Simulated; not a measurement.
# Te6Ru4Ti2, a composed functional: a self-consistent calculation at fixed positions

Program: an electronic-structure code (development build), plane waves with its own PAW datasets. The cell is a known structure type with other elements put in, at an estimated volume. It was generated, and needn't be a real material.

## Input

Lengths are in Å, energies in eV and positions fractional. Keys for the starting density, mixing and convergence are left out.

```yaml
crystal:
  lattice:
    - [0.0, 3.943709, 0.0]
    - [9.800166, -1.971854, 0.0]
    - [0.722642, 0.0, -6.992891]
  atoms:
    - { symbol: Te, position: [0.418, 0.836, 0.86962] }
    - { symbol: Te, position: [0.582, 0.164, 0.13038] }
    - { symbol: Te, position: [0.08798, 0.17596, 0.67275] }
    - { symbol: Te, position: [0.91202, 0.82404, 0.32725] }
    - { symbol: Ru, position: [0.95531, 0.91062, 0.6541] }
    - { symbol: Ru, position: [0.04469, 0.08938, 0.3459] }
    - { symbol: Ru, position: [0.28681, 0.57362, 0.92889] }
    - { symbol: Ru, position: [0.71319, 0.42638, 0.07111] }
    - { symbol: Ti, position: [0.35326, 0.70652, 0.5601] }
    - { symbol: Ti, position: [0.64674, 0.29348, 0.4399] }
    - { symbol: Te, position: [0.24751, 0.49502, 0.2908] }
    - { symbol: Te, position: [0.75249, 0.50498, 0.7092] }
kpoints:
  mp_grid: { grid: [5, 2, 3], shift: [0.0, 0.5, 0.5] }
magnetization:
  spin_polarized: false
scf:
  occupations: { method: fermi_dirac }
  lower_state_search: "off"
hamiltonian:
  pseudopotentials: { kind: paw }
  xc: { exchange: rpbe, correlation: pbe }
basis:
  ecutwfc: 420
```

## Result

- Free energy: -70486.1761 eV per cell, -5873.8480 eV per atom (its zero depends on the PAW datasets)
- Energy extrapolated to zero smearing: -70485.9947 eV per cell
- Valence electrons: 184
- k-points at the start of the run: 15
- Spin: not polarised

Electrons near each atom are the smooth valence density's integral over a sphere (radii in Å: Te 1.40, Ru 1.40, Ti 1.40). The spheres may overlap, only waves up to 11 Å⁻¹ are summed, and the values aren't ionic charges.

| Atom | Electrons |
|---|---|
| Te 1 | 14.35 |
| Te 2 | 14.35 |
| Te 3 | 14.29 |
| Te 4 | 14.29 |
| Ru 5 | 15.37 |
| Ru 6 | 15.37 |
| Ru 7 | 15.39 |
| Ru 8 | 15.39 |
| Ti 9 | 10.96 |
| Ti 10 | 10.96 |
| Te 11 | 14.31 |
| Te 12 | 14.31 |

Long-wave Fourier components of the smooth valence density, as its integral over the cell times exp(-iG·r), in electrons:

| h k l | d, Å | Re | Im |
|---|---|---|---|
| 0 1 0 | 9.748 | -8.63 | 0.00 |
| 0 0 1 | 6.993 | -11.3 | 0.00 |
| 0 1 1 | 5.981 | -41.3 | 0.00 |
| 0 1 -1 | 5.424 | 1.27 | 0.00 |
| 0 2 0 | 4.874 | 8.58 | 0.00 |
| 0 2 1 | 4.207 | 11.3 | 0.00 |
| 1 0 0 | 3.865 | 6.54 | 0.00 |
| 1 -1 0 | 3.865 | 6.54 | 0.00 |
| 0 2 -1 | 3.819 | 17.1 | 0.00 |
| 0 0 2 | 3.496 | -14.2 | 0.00 |
| 1 0 1 | 3.413 | -21.9 | 0.00 |
| 1 -1 -1 | 3.413 | -21.9 | 0.00 |
| 0 1 2 | 3.404 | -28.4 | 0.00 |
| 1 -2 0 | 3.372 | 39.3 | 0.00 |

This state isn't known to be the ground state.
